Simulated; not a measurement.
# ReSr2Cl6, r2SCAN: a self-consistent calculation at fixed positions

Program: an electronic-structure code (development build), plane waves with its own PAW datasets. The cell is a known structure type with other elements put in, at an estimated volume. It was generated, and needn't be a real material.

## Input

Lengths are in Å, energies in eV and positions fractional. Keys for the starting density, mixing and convergence are left out.

```yaml
crystal:
  lattice:
    - [0.0, 4.80705611, 4.80705611]
    - [4.80705611, 0.0, 4.80705611]
    - [4.80705611, 4.80705611, 0.0]
  atoms:
    - { symbol: Re, position: [0.0, 0.0, 0.0] }
    - { symbol: Sr, position: [0.25, 0.25, 0.25] }
    - { symbol: Sr, position: [0.75, 0.75, 0.75] }
    - { symbol: Cl, position: [0.76, 0.24, 0.24] }
    - { symbol: Cl, position: [0.24, 0.76, 0.24] }
    - { symbol: Cl, position: [0.24, 0.76, 0.76] }
    - { symbol: Cl, position: [0.76, 0.24, 0.76] }
    - { symbol: Cl, position: [0.24, 0.24, 0.76] }
    - { symbol: Cl, position: [0.76, 0.76, 0.24] }
kpoints:
  mp_grid: { grid: [3, 3, 3], shift: [0.0, 0.0, 0.0] }
magnetization:
  spin_polarized: false
scf:
  occupations: { method: fermi_dirac, width: 0.0553 }
  lower_state_search: "off"
hamiltonian:
  pseudopotentials: { kind: paw }
  xc: r2scan
basis:
  ecutwfc: 500
```

## Result

- Free energy: -24507.0914 eV per cell, -2723.0102 eV per atom (its zero depends on the PAW datasets)
- Energy extrapolated to zero smearing: -24507.0451 eV per cell
- Valence electrons: 77
- k-points at the start of the run: 4
- Spin: not polarised

Electrons near each atom are the smooth valence density's integral over a sphere (radii in Å: Re 1.40, Sr 1.40, Cl 1.28). The spheres may overlap, only waves up to 11 Å⁻¹ are summed, and the values aren't ionic charges.

| Atom | Electrons |
|---|---|
| Re 1 | 14.19 |
| Sr 2 | 7.85 |
| Sr 3 | 7.85 |
| Cl 4 | 6.35 |
| Cl 5 | 6.35 |
| Cl 6 | 6.35 |
| Cl 7 | 6.35 |
| Cl 8 | 6.35 |
| Cl 9 | 6.35 |

Long-wave Fourier components of the smooth valence density, as its integral over the cell times exp(-iG·r), in electrons:

| h k l | d, Å | Re | Im |
|---|---|---|---|
| 0 0 1 | 5.551 | 14.5 | 0.00 |
| 0 1 0 | 5.551 | 14.5 | 0.00 |
| 1 0 0 | 5.551 | 14.5 | 0.00 |
| 1 1 1 | 5.551 | 14.5 | 0.00 |
| 0 1 1 | 4.807 | 9.09 | 0.00 |
| 1 0 1 | 4.807 | 9.09 | 0.00 |
| 1 1 0 | 4.807 | 9.09 | 0.00 |
| 0 1 -1 | 3.399 | 11.6 | 0.00 |
| 1 0 -1 | 3.399 | 11.6 | 0.00 |
| 1 1 2 | 3.399 | 11.6 | 0.00 |
| 1 -1 0 | 3.399 | 11.6 | 0.00 |
| 1 2 1 | 3.399 | 11.6 | 0.00 |
| 2 1 1 | 3.399 | 11.6 | 0.00 |
| 0 1 2 | 2.899 | 7.62 | 0.00 |

This state isn't known to be the ground state.
